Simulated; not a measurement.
# Ru2LiS6Ag3, r2SCAN: a self-consistent calculation at fixed positions

Program: an electronic-structure code (development build), plane waves with its own PAW datasets. The cell is a known structure type with other elements put in, at an estimated volume. It was generated, and needn't be a real material.

## Input

Lengths are in Å, energies in eV and positions fractional. Keys for the starting density, mixing and convergence are left out.

```yaml
crystal:
  lattice:
    - [3.05073489, 5.2801432, 0.0]
    - [3.05073489, -5.2801432, 0.0]
    - [2.07690261, 0.0, -7.21213515]
  atoms:
    - { symbol: Ru, position: [0.3339, 0.6661, 0.0] }
    - { symbol: Ru, position: [0.6661, 0.3339, 0.0] }
    - { symbol: Li, position: [0.0, 0.0, 0.0] }
    - { symbol: S, position: [0.405, 0.405, 0.81] }
    - { symbol: S, position: [0.595, 0.595, 0.19] }
    - { symbol: S, position: [0.727, 0.063, 0.834] }
    - { symbol: S, position: [0.937, 0.273, 0.166] }
    - { symbol: S, position: [0.273, 0.937, 0.166] }
    - { symbol: S, position: [0.063, 0.727, 0.834] }
    - { symbol: Ag, position: [0.832, 0.168, 0.5] }
    - { symbol: Ag, position: [0.168, 0.832, 0.5] }
    - { symbol: Ag, position: [0.5, 0.5, 0.5] }
kpoints:
  mp_grid: { grid: [4, 4, 3], shift: [0.5, 0.5, 0.5] }
magnetization:
  spin_polarized: false
scf:
  occupations: { method: cold, width: 0.062 }
  lower_state_search: "off"
hamiltonian:
  pseudopotentials: { kind: paw }
  xc: r2scan
basis:
  ecutwfc: 500
```

## Result

- Free energy: -40236.3111 eV per cell, -3353.0259 eV per atom (its zero depends on the PAW datasets)
- Energy extrapolated to zero smearing: -40236.3106 eV per cell
- Valence electrons: 128
- k-points at the start of the run: 16
- Spin: not polarised

Electrons near each atom are the smooth valence density's integral over a sphere (radii in Å: Ru 1.40, Li 1.40, S 1.32, Ag 1.40). The spheres may overlap, only waves up to 11 Å⁻¹ are summed, and the values aren't ionic charges.

| Atom | Electrons |
|---|---|
| Ru 1 | 15.29 |
| Ru 2 | 15.29 |
| Li 3 | 3.27 |
| S 4 | 5.48 |
| S 5 | 5.48 |
| S 6 | 5.46 |
| S 7 | 5.46 |
| S 8 | 5.46 |
| S 9 | 5.46 |
| Ag 10 | 18.02 |
| Ag 11 | 18.02 |
| Ag 12 | 18.25 |

Long-wave Fourier components of the smooth valence density, as its integral over the cell times exp(-iG·r), in electrons:

| h k l | d, Å | Re | Im |
|---|---|---|---|
| 0 0 1 | 7.212 | -6.63 | 0.00 |
| 1 -1 0 | 5.280 | -11.5 | 0.00 |
| 0 1 0 | 5.126 | -11.5 | 0.00 |
| 1 0 0 | 5.126 | -11.5 | 0.00 |
| 0 1 1 | 4.757 | -9.52 | 0.00 |
| 1 0 1 | 4.757 | -9.52 | 0.00 |
| 1 -1 1 | 4.260 | -10.5 | 0.00 |
| 1 -1 -1 | 4.260 | -10.5 | 0.00 |
| 0 1 -1 | 3.770 | -8.46 | 0.00 |
| 1 0 -1 | 3.770 | -8.46 | 0.00 |
| 0 0 2 | 3.606 | 54.8 | 0.00 |
| 0 1 2 | 3.356 | -8.24 | 0.00 |
| 1 0 2 | 3.356 | -8.24 | 0.00 |
| 1 1 1 | 3.023 | -28.2 | 0.00 |

This state isn't known to be the ground state.
